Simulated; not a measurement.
# ZrOs, a composed functional: a self-consistent calculation at fixed positions

Program: an electronic-structure code (development build), plane waves with its own PAW datasets. The cell matches entry 1523503 of the Crystallography Open Database, at 1.042 times its volume per atom.

## Input

Lengths are in Å, energies in eV and positions fractional. Keys for the starting density, mixing and convergence are left out.

```yaml
crystal:
  lattice:
    - [3.30797455, 0.0, 0.0]
    - [0.0, 3.30797455, 0.0]
    - [0.0, 0.0, 3.30797455]
  atoms:
    - { symbol: Zr, position: [0.5, 0.5, 0.5] }
    - { symbol: Os, position: [0.0, 0.0, 0.0] }
kpoints:
  mp_grid: { grid: [5, 5, 5], shift: [0.5, 0.5, 0.5] }
magnetization:
  spin_polarized: false
scf:
  occupations: { method: cold, width: 0.0169 }
  lower_state_search: "off"
hamiltonian:
  pseudopotentials: { kind: paw }
  xc: { exchange: { b88: 0.69, slater: 0.31 }, correlation: lda }
basis:
  ecutwfc: 420
```

## Result

- Free energy: -15582.2120 eV per cell, -7791.1060 eV per atom (its zero depends on the PAW datasets)
- Energy extrapolated to zero smearing: -15582.2120 eV per cell
- Valence electrons: 28
- k-points at the start of the run: 10
- Spin: not polarised

Electrons near each atom are the smooth valence density's integral over a sphere (radii in Å: Zr 1.40, Os 1.40). The spheres may overlap, only waves up to 11 Å⁻¹ are summed, and the values aren't ionic charges.

| Atom | Electrons |
|---|---|
| Zr 1 | 10.22 |
| Os 2 | 14.86 |

Long-wave Fourier components of the smooth valence density, as its integral over the cell times exp(-iG·r), in electrons:

| h k l | d, Å | Re | Im |
|---|---|---|---|
| 0 0 1 | 3.308 | 3.39 | 0.00 |
| 0 1 0 | 3.308 | 3.39 | 0.00 |
| 1 0 0 | 3.308 | 3.39 | 0.00 |
| 0 1 1 | 2.339 | 10.8 | 0.00 |
| 0 1 -1 | 2.339 | 10.8 | 0.00 |
| 1 0 1 | 2.339 | 10.8 | 0.00 |
| 1 0 -1 | 2.339 | 10.8 | 0.00 |
| 1 1 0 | 2.339 | 10.8 | 0.00 |
| 1 -1 0 | 2.339 | 10.8 | 0.00 |
| 1 1 1 | 1.910 | 1.74 | 0.00 |
| 1 1 -1 | 1.910 | 1.74 | 0.00 |
| 1 -1 1 | 1.910 | 1.74 | 0.00 |
| 1 -1 -1 | 1.910 | 1.74 | 0.00 |
| 0 0 2 | 1.654 | 5.26 | 0.00 |

This state isn't known to be the ground state.
